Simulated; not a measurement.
# Ge2Zn2Cl4, r2SCAN: a self-consistent calculation at fixed positions

Program: an electronic-structure code (development build), plane waves with its own PAW datasets. The cell is a known structure type with other elements put in, then strained and with its atoms displaced. It was generated, and needn't be a real material.

## Input

Lengths are in Å, energies in eV and positions fractional. Keys for the starting density, mixing and convergence are left out.

```yaml
crystal:
  lattice:
    - [4.852035, 3.94325, -0.143696]
    - [4.84341, -3.932565, -0.045857]
    - [0.11342, 0.072527, -5.766007]
  atoms:
    - { symbol: Ge, position: [0.765752, 0.22092, 0.742739] }
    - { symbol: Ge, position: [0.22931, 0.767101, 0.249967] }
    - { symbol: Zn, position: [0.5108, 0.491531, 0.986454] }
    - { symbol: Zn, position: [0.492485, 0.508238, 0.511921] }
    - { symbol: Cl, position: [0.314343, 0.037581, 0.753624] }
    - { symbol: Cl, position: [0.685835, 0.967485, 0.247892] }
    - { symbol: Cl, position: [0.02851, 0.32403, 0.232573] }
    - { symbol: Cl, position: [0.989127, 0.683336, 0.763012] }
kpoints:
  mp_grid: { grid: [3, 3, 3], shift: [0.0, 0.0, 0.0] }
magnetization:
  spin_polarized: false
scf:
  occupations: { method: tetrahedron }
  lower_state_search: "off"
hamiltonian:
  pseudopotentials: { kind: paw }
  xc: r2scan
basis:
  ecutwfc: 500
```

## Result

- Free energy: -19590.9370 eV per cell, -2448.8671 eV per atom (its zero depends on the PAW datasets)
- Valence electrons: 80
- k-points at the start of the run: 14
- Spin: not polarised

Electrons near each atom are the smooth valence density's integral over a sphere (radii in Å: Ge 1.40, Zn 1.40, Cl 1.28). The spheres may overlap, only waves up to 11 Å⁻¹ are summed, and the values aren't ionic charges.

| Atom | Electrons |
|---|---|
| Ge 1 | 12.27 |
| Ge 2 | 12.23 |
| Zn 3 | 10.98 |
| Zn 4 | 10.95 |
| Cl 5 | 6.07 |
| Cl 6 | 6.06 |
| Cl 7 | 6.06 |
| Cl 8 | 6.06 |

Long-wave Fourier components of the smooth valence density, as its integral over the cell times exp(-iG·r), in electrons:

| h k l | d, Å | Re | Im |
|---|---|---|---|
| 1 0 0 | 6.115 | -11.4 | -0.39 |
| 0 1 0 | 6.106 | -11.2 | 0.03 |
| 0 0 1 | 5.761 | 0.77 | 1.69 |
| 1 1 0 | 4.845 | 31.1 | 1.60 |
| 1 0 1 | 4.289 | -13.2 | -1.34 |
| 0 1 1 | 4.202 | 14.7 | -1.22 |
| 0 1 -1 | 4.179 | -15.3 | -0.08 |
| 1 0 -1 | 4.104 | 14.7 | 2.31 |
| 1 -1 0 | 3.937 | -6.61 | 0.31 |
| 1 1 1 | 3.782 | -1.94 | 1.71 |
| 1 1 -1 | 3.639 | -0.16 | -2.14 |
| 1 -1 1 | 3.289 | 10.4 | -0.60 |
| 1 -1 -1 | 3.213 | -9.76 | -3.36 |
| 2 0 0 | 3.058 | 0.18 | -1.69 |

This state isn't known to be the ground state.
